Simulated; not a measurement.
# O4CaGeP2, a composed functional: a self-consistent calculation at fixed positions

Program: an electronic-structure code (development build), plane waves with its own PAW datasets. The cell is a known structure type with other elements put in, at an estimated volume. It was generated, and needn't be a real material.

## Input

Lengths are in Å, energies in eV and positions fractional. Keys for the starting density, mixing and convergence are left out.

```yaml
crystal:
  lattice:
    - [-2.700262, 2.700262, 3.463962]
    - [2.700262, -2.700262, 3.463962]
    - [2.700262, 2.700262, -3.463962]
  atoms:
    - { symbol: O, position: [0.348, 0.348, 0.398] }
    - { symbol: O, position: [0.652, 0.05, 0.0] }
    - { symbol: O, position: [0.95, 0.95, 0.602] }
    - { symbol: O, position: [0.05, 0.652, 0.0] }
    - { symbol: Ca, position: [0.5, 0.5, 0.0] }
    - { symbol: Ge, position: [0.0, 0.0, 0.0] }
    - { symbol: P, position: [0.75, 0.25, 0.5] }
    - { symbol: P, position: [0.25, 0.75, 0.5] }
kpoints:
  mp_grid: { grid: [3, 3, 3], shift: [0, 0, 0] }
magnetization:
  spin_polarized: false
scf:
  occupations: { method: fermi_dirac }
hamiltonian:
  pseudopotentials: { kind: paw }
  xc: { preset: r2scan0, exx: 0.106 }
basis:
  ecutwfc: 500
```

## Result

The hybrid ran on the mesh above. Its free energy and density were then corrected to a 4×4×5 mesh, by adding the change that an r2SCAN run showed between the two meshes.

- Free energy: -9910.4708 eV per cell, -1238.8089 eV per atom (its zero depends on the PAW datasets)
- Valence electrons: 58
- k-points at the start of the run: 6
- Spin: not polarised

Electrons near each atom are the smooth valence density's integral over a sphere (radii in Å: O 0.95, Ca 1.40, Ge 1.40, P 1.39). The spheres may overlap, only waves up to 11 Å⁻¹ are summed, and the values aren't ionic charges.

| Atom | Electrons |
|---|---|
| O 1 | 5.72 |
| O 2 | 5.72 |
| O 3 | 5.72 |
| O 4 | 5.72 |
| Ca 5 | 8.38 |
| Ge 6 | 14.13 |
| P 7 | 4.58 |
| P 8 | 4.58 |

Long-wave Fourier components of the smooth valence density, as its integral over the cell times exp(-iG·r), in electrons:

| h k l | d, Å | Re | Im |
|---|---|---|---|
| 0 1 0 | 4.259 | 7.93 | 0.00 |
| 0 1 -1 | 4.259 | 7.93 | 0.00 |
| 1 0 0 | 4.259 | 7.93 | 0.00 |
| 1 0 -1 | 4.259 | 7.93 | 0.00 |
| 0 0 1 | 3.819 | 13.9 | 0.00 |
| 1 -1 0 | 3.819 | 13.9 | 0.00 |
| 1 1 -1 | 3.464 | 6.70 | 0.00 |
| 1 -1 1 | 2.700 | 3.63 | 0.00 |
| 1 -1 -1 | 2.700 | 3.63 | 0.00 |
| 0 2 -1 | 2.566 | 15.1 | -13.7 |
| 1 1 0 | 2.566 | 15.1 | 13.7 |
| 1 1 -2 | 2.566 | 15.1 | 13.7 |
| 2 0 -1 | 2.566 | 15.1 | -13.7 |
| 0 1 1 | 2.281 | 1.70 | 6.56 |

This state isn't known to be the ground state.
